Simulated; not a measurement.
# ErS2Tl, LDA: a self-consistent calculation at fixed positions

Program: an electronic-structure code (development build), plane waves with its own PAW datasets. The cell is strained, with displaced atoms. It was generated, and needn't be a real material.

## Input

Lengths are in Å, energies in eV and positions fractional. Keys for the starting density, mixing and convergence are left out.

```yaml
crystal:
  lattice:
    - [2.019532, 3.438457, -0.017294]
    - [-2.019703, 3.438556, 0.002453]
    - [-2.056996, 1.130008, 7.483881]
  atoms:
    - { symbol: Er, position: [0.038311, 0.928742, 0.027439] }
    - { symbol: S, position: [0.318735, 0.448397, 0.831919] }
    - { symbol: S, position: [0.80047, 0.509461, 0.185528] }
    - { symbol: Tl, position: [0.51168, 0.979852, 0.514473] }
kpoints:
  mp_grid: { grid: [5, 5, 3], shift: [0.0, 0.0, 0.0] }
magnetization:
  spin_polarized: false
scf:
  occupations: { method: tetrahedron }
  lower_state_search: "off"
hamiltonian:
  pseudopotentials: { kind: paw }
  xc: lda
basis:
  ecutwfc: 420
```

## Result

- Free energy: -24751.9492 eV per cell, -6187.9873 eV per atom (its zero depends on the PAW datasets)
- Valence electrons: 47
- k-points at the start of the run: 38
- Spin: not polarised

Electrons near each atom are the smooth valence density's integral over a sphere (radii in Å: Er 1.40, S 1.32, Tl 1.40). The spheres may overlap, only waves up to 11 Å⁻¹ are summed, and the values aren't ionic charges.

| Atom | Electrons |
|---|---|
| Er 1 | 20.18 |
| S 2 | 5.26 |
| S 3 | 5.39 |
| Tl 4 | 11.13 |

Long-wave Fourier components of the smooth valence density, as its integral over the cell times exp(-iG·r), in electrons:

| h k l | d, Å | Re | Im |
|---|---|---|---|
| 0 0 1 | 7.476 | 13.2 | -2.66 |
| 0 0 2 | 3.738 | 19.4 | -6.60 |
| 0 1 1 | 3.445 | 5.51 | 3.89 |
| 1 0 0 | 3.436 | 7.08 | -2.99 |
| 1 1 0 | 3.401 | 6.64 | 3.03 |
| 1 0 -1 | 3.336 | 17.7 | 0.90 |
| 0 1 0 | 3.320 | 15.4 | 6.86 |
| 1 1 1 | 3.283 | 17.3 | 1.97 |
| 0 1 2 | 2.967 | 25.0 | 1.21 |
| 1 0 1 | 2.944 | 23.9 | -8.72 |
| 1 1 -1 | 2.937 | 24.1 | 5.46 |
| 1 0 -2 | 2.765 | 4.07 | 1.68 |
| 0 1 -1 | 2.743 | 2.35 | 6.12 |
| 1 1 2 | 2.723 | 4.44 | 0.04 |

This state isn't known to be the ground state.
